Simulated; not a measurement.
# NaLi5Sn4HgCd2Au, a composed functional: a self-consistent calculation at fixed positions

Program: an electronic-structure code (development build), plane waves with its own PAW datasets. The cell is a stack of two films. It was generated, and needn't be a real material.

## Input

Lengths are in Å, energies in eV and positions fractional. Keys for the starting density, mixing and convergence are left out.

```yaml
crystal:
  lattice:
    - [4.677791, 0.010964, -0.003201]
    - [-2.34839, -4.141357, 0.011352]
    - [-0.010245, -0.036034, 15.397477]
  atoms:
    - { symbol: Na, position: [0.225499, 0.016229, 0.265228] }
    - { symbol: Li, position: [0.191916, 0.011581, 0.458322] }
    - { symbol: Li, position: [0.829217, 0.331507, 0.483464] }
    - { symbol: Sn, position: [0.861267, 0.334792, 0.13694] }
    - { symbol: Sn, position: [0.18656, 0.991024, 0.619001] }
    - { symbol: Li, position: [0.82418, 0.321992, 0.307202] }
    - { symbol: Sn, position: [0.469394, 0.653825, 0.371654] }
    - { symbol: Li, position: [0.510816, 0.650402, 0.043941] }
    - { symbol: Sn, position: [0.500652, 0.639914, 0.557822] }
    - { symbol: Li, position: [0.533764, 0.691312, 0.204494] }
    - { symbol: Hg, position: [0.831014, 0.681059, 0.734616] }
    - { symbol: Cd, position: [0.491628, 0.008853, 0.807822] }
    - { symbol: Cd, position: [0.832512, 0.715754, 0.939259] }
    - { symbol: Au, position: [0.16889, 0.388901, 0.857217] }
kpoints:
  mp_grid: { grid: [5, 4, 2], shift: [0.0, 0.0, 0.0] }
magnetization:
  spin_polarized: false
scf:
  occupations: { method: fermi_dirac }
  lower_state_search: "off"
hamiltonian:
  pseudopotentials: { kind: paw }
  xc: { exchange: rpbe, correlation: lda }
basis:
  ecutwfc: 420
```

## Result

- Free energy: -70711.6289 eV per cell, -5050.8306 eV per atom (its zero depends on the PAW datasets)
- Energy extrapolated to zero smearing: -70711.5348 eV per cell
- Valence electrons: 159
- k-points at the start of the run: 22
- Spin: not polarised

Electrons near each atom are the smooth valence density's integral over a sphere (radii in Å: Na 1.40, Li 1.40, Sn 1.40, Hg 1.40, Cd 1.40, Au 1.40). The spheres may overlap, only waves up to 11 Å⁻¹ are summed, and the values aren't ionic charges.

| Atom | Electrons |
|---|---|
| Na 1 | 8.38 |
| Li 2 | 2.81 |
| Li 3 | 2.62 |
| Sn 4 | 12.25 |
| Sn 5 | 12.57 |
| Li 6 | 2.82 |
| Sn 7 | 12.41 |
| Li 8 | 2.95 |
| Sn 9 | 12.40 |
| Li 10 | 2.82 |
| Hg 11 | 18.82 |
| Cd 12 | 18.80 |
| Cd 13 | 18.75 |
| Au 14 | 17.86 |

Long-wave Fourier components of the smooth valence density, as its integral over the cell times exp(-iG·r), in electrons:

| h k l | d, Å | Re | Im |
|---|---|---|---|
| 0 0 1 | 15.397 | 7.70 | 37.4 |
| 0 0 2 | 7.699 | -19.8 | 20.3 |
| 0 0 3 | 5.132 | -16.8 | 9.86 |
| 0 1 0 | 4.136 | -7.12 | 26.4 |
| 1 -1 0 | 4.080 | 12.7 | -6.77 |
| 1 0 0 | 4.064 | -3.53 | 5.27 |
| 0 1 1 | 3.999 | -22.8 | -1.90 |
| 0 1 -1 | 3.990 | 8.10 | -12.6 |
| 1 -1 -1 | 3.947 | -20.9 | -9.80 |
| 1 -1 1 | 3.940 | 4.73 | 7.18 |
| 1 0 1 | 3.930 | 15.8 | 19.3 |
| 1 0 -1 | 3.928 | 20.2 | 14.1 |
| 0 0 4 | 3.849 | -12.5 | -11.6 |
| 0 1 2 | 3.651 | -19.5 | 2.11 |

This state isn't known to be the ground state.
